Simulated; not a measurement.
# SnLi2Au, a composed functional: a self-consistent calculation at fixed positions

Program: an electronic-structure code (development build), plane waves with its own PAW datasets. The cell matches entry 1510220 of the Crystallography Open Database, at 1.015 times its volume per atom.

## Input

Lengths are in Å, energies in eV and positions fractional. Keys for the starting density, mixing and convergence are left out.

```yaml
crystal:
  lattice:
    - [0.0, 3.23492, 3.23492]
    - [3.23492, 0.0, 3.23492]
    - [3.23492, 3.23492, 0.0]
  atoms:
    - { symbol: Sn, position: [0.0, 0.0, 0.0] }
    - { symbol: Li, position: [0.5, 0.5, 0.5] }
    - { symbol: Li, position: [0.25, 0.25, 0.25] }
    - { symbol: Au, position: [0.75, 0.75, 0.75] }
kpoints:
  mp_grid: { grid: [3, 3, 3], shift: [0, 0, 0] }
magnetization:
  spin_polarized: false
scf:
  occupations: { method: fermi_dirac }
hamiltonian:
  pseudopotentials: { kind: paw }
  xc:
    exchange: pbe
    correlation: pbe
    exx: { coeff: 0.49, omega: 0.148 }
basis:
  ecutwfc: 420
```

## Result

The hybrid ran on the mesh above. Its free energy and density were then corrected to a 5×5×5 mesh, by adding the change that a PBE run showed between the two meshes.

- Free energy: -19599.5393 eV per cell, -4899.8848 eV per atom (its zero depends on the PAW datasets)
- Valence electrons: 39
- k-points at the start of the run: 4
- Spin: not polarised

Electrons near each atom are the smooth valence density's integral over a sphere (radii in Å: Sn 1.40, Li 1.40, Au 1.40). The spheres may overlap, only waves up to 11 Å⁻¹ are summed, and the values aren't ionic charges.

| Atom | Electrons |
|---|---|
| Sn 1 | 12.31 |
| Li 2 | 2.74 |
| Li 3 | 2.75 |
| Au 4 | 17.96 |

Long-wave Fourier components of the smooth valence density, as its integral over the cell times exp(-iG·r), in electrons:

| h k l | d, Å | Re | Im |
|---|---|---|---|
| 0 1 0 | 3.735 | 7.52 | 11.8 |
| 1 0 0 | 3.735 | 7.52 | 11.8 |
| 0 0 1 | 3.735 | 7.52 | 11.8 |
| 1 1 1 | 3.735 | 7.52 | -11.8 |
| 1 1 0 | 3.235 | -3.82 | 0.00 |
| 0 1 1 | 3.235 | -3.82 | 0.00 |
| 1 0 1 | 3.235 | -3.82 | 0.00 |
| 1 -1 0 | 2.287 | 17.9 | 0.00 |
| 0 1 -1 | 2.287 | 17.9 | 0.00 |
| 1 0 -1 | 2.287 | 17.9 | 0.00 |
| 1 2 1 | 2.287 | 17.9 | 0.00 |
| 2 1 1 | 2.287 | 17.9 | 0.00 |
| 1 1 2 | 2.287 | 17.9 | 0.00 |
| 0 2 1 | 1.951 | 3.58 | -5.23 |

This state isn't known to be the ground state.
